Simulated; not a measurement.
# HgKO, a composed functional: a self-consistent calculation at fixed positions

Program: an electronic-structure code (development build), plane waves with its own PAW datasets. The system is an isolated atom, molecule or cluster in a periodic box.

## Input

Lengths are in Å, energies in eV and positions fractional. Keys for the starting density, mixing and convergence are left out.

```yaml
crystal:
  lattice:
    - [13.650474, 0.0, 0.0]
    - [0.0, 13.650474, 0.0]
    - [0.0, 0.0, 13.650474]
  atoms:
    - { symbol: Hg, position: [0.5, 0.5, 0.5] }
    - { symbol: K, position: [0.407467365, 0.702834331, 0.5] }
    - { symbol: O, position: [0.265927119, 0.732132623, 0.5] }
kpoints:
  mp_grid: { grid: [1, 1, 1], shift: [0.0, 0.0, 0.0] }
magnetization:
  spin_polarized: false
scf:
  occupations: { method: fermi_dirac }
  lower_state_search: "off"
hamiltonian:
  pseudopotentials: { kind: paw }
  xc:
    exchange: { pbe: { weight: 1.0, kappa: 0.775, mu: 0.2202 } }
    correlation: pbesol
total_charge: 1
basis:
  ecutwfc: 420
```

## Result

- Free energy: -15927.7588 eV per cell, -5309.2529 eV per atom (its zero depends on the PAW datasets)
- Energy extrapolated to zero smearing: -15927.5769 eV per cell
- Valence electrons: 34
- k-points at the start of the run: 1
- Spin: not polarised

Electrons near each atom are the smooth valence density's integral over a sphere (radii in Å: Hg 1.40, K 1.40, O 0.95). The spheres may overlap, only waves up to 11 Å⁻¹ are summed, and the values aren't ionic charges.

| Atom | Electrons |
|---|---|
| Hg 1 | 18.37 |
| K 2 | 8.05 |
| O 3 | 5.21 |

Long-wave Fourier components of the smooth valence density, as its integral over the cell times exp(-iG·r), in electrons:

| h k l | d, Å | Re | Im |
|---|---|---|---|
| 0 0 1 | 13.650 | -33.2 | 0.00 |
| 0 1 0 | 13.650 | -22.2 | 13.7 |
| 1 0 0 | 13.650 | -26.5 | -10.5 |
| 0 1 1 | 9.652 | 21.7 | -13.4 |
| 0 1 -1 | 9.652 | 21.7 | -13.4 |
| 1 0 1 | 9.652 | 25.8 | 10.2 |
| 1 0 -1 | 9.652 | 25.8 | 10.2 |
| 1 1 0 | 9.652 | 30.7 | -4.95 |
| 1 -1 0 | 9.652 | 10.7 | 8.85 |
| 1 1 1 | 7.881 | -30.0 | 4.83 |
| 1 1 -1 | 7.881 | -30.0 | 4.83 |
| 1 -1 1 | 7.881 | -10.5 | -8.65 |
| 1 -1 -1 | 7.881 | -10.5 | -8.65 |
| 0 0 2 | 6.825 | 31.0 | 0.00 |

This state isn't known to be the ground state.
